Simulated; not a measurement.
# PtCoF6, r2SCAN +U: a self-consistent calculation at fixed positions

Program: an electronic-structure code (development build), plane waves with its own PAW datasets. The cell is a slab in vacuum. It was generated, and needn't be a real material.

## Input

Lengths are in Å, energies in eV and positions fractional. Keys for the starting density, mixing and convergence are left out.

```yaml
crystal:
  lattice:
    - [5.202902, 0.0, 0.0]
    - [-2.316884, -4.407173, 0.0]
    - [0.0, 0.0, 20.43847433]
  atoms:
    - { symbol: Pt, position: [0.154483, 0.857053, 0.49834485] }
    - { symbol: Co, position: [0.523826, 0.489399, 0.41588231], spin: 3.0 }
    - { symbol: F, position: [0.985824, 0.882668, 0.58411769] }
    - { symbol: F, position: [0.851324, 0.754589, 0.46604041] }
    - { symbol: F, position: [0.883977, 0.391082, 0.52631307] }
    - { symbol: F, position: [0.312606, 0.715977, 0.43357641] }
    - { symbol: F, position: [0.434072, 0.806127, 0.56581166] }
    - { symbol: F, position: [0.367039, 0.208929, 0.48529105] }
kpoints:
  mp_grid: { grid: [4, 4, 1], shift: [0.5, 0.0, 0.0] }
magnetization:
  spin_polarized: true
scf:
  occupations: { method: fermi_dirac }
hamiltonian:
  pseudopotentials: { kind: paw }
  xc: r2scan
  hubbard:
    sites: [{ species: Co, l: d, u_eff: 5.87 }]
    projectors: all-electron-ortho-atomic
efield:
  axis: 3
  dipole_correction: true
basis:
  ecutwfc: 500
```

## Result

- Free energy: -22509.4853 eV per cell, -2813.6857 eV per atom (its zero depends on the PAW datasets)
- Energy extrapolated to zero smearing: -22509.4717 eV per cell
- Valence electrons: 77
- k-points at the start of the run: 8
- Spin: collinear
- Total spin moment of the cell: about 3.0 μB

Electrons near each atom are the smooth valence density's integral over a sphere (radii in Å: Pt 1.40, Co 1.39, F 0.96). The spheres may overlap, only waves up to 11 Å⁻¹ are summed, and the values aren't ionic charges. The spin moments are the program's own, from other spheres that don't overlap.

| Atom | Electrons | Spin moment, μB |
|---|---|---|
| Pt 1 | 19.58 | 0.20 |
| Co 2 | 16.65 | 1.73 |
| F 3 | 6.60 | 0.03 |
| F 4 | 7.23 | 0.09 |
| F 5 | 6.63 | 0.02 |
| F 6 | 6.84 | 0.01 |
| F 7 | 6.53 | 0.32 |
| F 8 | 7.13 | 0.09 |

Eigenvalues of the Hubbard occupation matrices (spin up; spin down):

- Co 2 3d: 0.98 0.98 0.99 0.99 1.00; 0.03 0.03 0.95 0.97 0.98

Long-wave Fourier components of the smooth valence density, as the integral over the cell of the density times exp(-iG·r), in electrons:

| h k l | d, Å | Re | Im |
|---|---|---|---|
| 0 0 1 | 20.439 | -71.7 | -5.93 |
| 0 0 2 | 10.219 | 57.1 | 10.3 |
| 0 0 3 | 6.813 | -37.4 | -12.0 |
| 0 0 4 | 5.110 | 17.5 | 11.1 |
| 1 0 0 | 4.605 | -4.27 | -12.4 |
| 1 0 1 | 4.493 | 1.87 | 21.5 |
| 1 0 -1 | 4.493 | 3.35 | 2.68 |
| 0 1 0 | 4.407 | -3.78 | 22.0 |
| 1 -1 0 | 4.353 | 7.68 | -20.6 |
| 0 1 1 | 4.308 | 1.59 | -10.5 |
| 0 1 -1 | 4.308 | 3.35 | -30.2 |
| 1 -1 1 | 4.257 | -7.19 | 13.5 |
| 1 -1 -1 | 4.257 | -4.52 | 26.6 |
| 1 0 2 | 4.199 | 3.30 | -27.0 |

This state isn't known to be the ground state.
